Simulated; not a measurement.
# Si4Pr2, PBE: a self-consistent calculation at fixed positions

Program: an electronic-structure code (development build), plane waves with its own PAW datasets. The cell is a known structure type with other elements put in, at an estimated volume. It was generated, and needn't be a real material.

## Input

Lengths are in Å, energies in eV and positions fractional. Keys for the starting density, mixing and convergence are left out.

```yaml
crystal:
  lattice:
    - [0.0, 4.03753362, 0.0]
    - [4.03753362, 0.0, 0.0]
    - [2.01876632, 2.01876632, -6.66108227]
  atoms:
    - { symbol: Si, position: [0.4167, 0.4167, 0.1666] }
    - { symbol: Si, position: [0.1667, 0.6667, 0.6666] }
    - { symbol: Si, position: [0.3333, 0.8333, 0.3334] }
    - { symbol: Si, position: [0.5833, 0.5833, 0.8334] }
    - { symbol: Pr, position: [0.0, 0.0, 0.0], spin: 2.0 }
    - { symbol: Pr, position: [0.75, 0.25, 0.5], spin: 2.0 }
kpoints:
  mp_grid: { grid: [5, 5, 3], shift: [0.0, 0.0, 0.0] }
magnetization:
  spin_polarized: true
scf:
  occupations: { method: gaussian, width: 0.032 }
hamiltonian:
  pseudopotentials: { kind: paw }
  xc: pbe
basis:
  ecutwfc: 420
```

## Result

- Free energy: -16415.8134 eV per cell, -2735.9689 eV per atom (its zero depends on the PAW datasets)
- Energy extrapolated to zero smearing: -16415.8111 eV per cell
- Valence electrons: 42
- k-points at the start of the run: 38 (the crystal's symmetry wasn't imposed)
- Spin: collinear
- Total spin moment of the cell: about 4.4 μB

Electrons near each atom are the smooth valence density's integral over a sphere (radii in Å: Si 1.40, Pr 1.40). The spheres may overlap, only waves up to 11 Å⁻¹ are summed, and the values aren't ionic charges. The spin moments are the program's own, from other spheres that don't overlap.

| Atom | Electrons | Spin moment, μB |
|---|---|---|
| Si 1 | 3.85 | 0.00 |
| Si 2 | 3.85 | 0.00 |
| Si 3 | 3.85 | 0.00 |
| Si 4 | 3.85 | 0.00 |
| Pr 5 | 10.60 | 1.96 |
| Pr 6 | 10.60 | 1.96 |

Long-wave Fourier components of the smooth valence density, as its integral over the cell times exp(-iG·r), in electrons:

| h k l | d, Å | Re | Im |
|---|---|---|---|
| 0 1 0 | 3.864 | 4.36 | -4.36 |
| 1 0 0 | 3.864 | 4.36 | 4.36 |
| 0 1 1 | 3.864 | 4.36 | 4.36 |
| 1 0 1 | 3.864 | 4.36 | -4.36 |
| 0 0 2 | 3.330 | 10.0 | 0.00 |
| 0 1 -1 | 2.987 | 5.52 | 5.52 |
| 1 0 -1 | 2.987 | 5.52 | -5.52 |
| 0 1 2 | 2.987 | 5.52 | -5.52 |
| 1 0 2 | 2.987 | 5.52 | 5.52 |
| 1 1 0 | 2.624 | 10.4 | -0.01 |
| 1 -1 1 | 2.624 | 10.4 | -0.01 |
| 1 -1 -1 | 2.624 | 10.4 | 0.01 |
| 1 1 2 | 2.624 | 10.4 | 0.01 |
| 0 1 -2 | 2.224 | 3.61 | -3.61 |

This state isn't known to be the ground state. An open f shell has many self-consistent states, and a run often ends in a higher one.
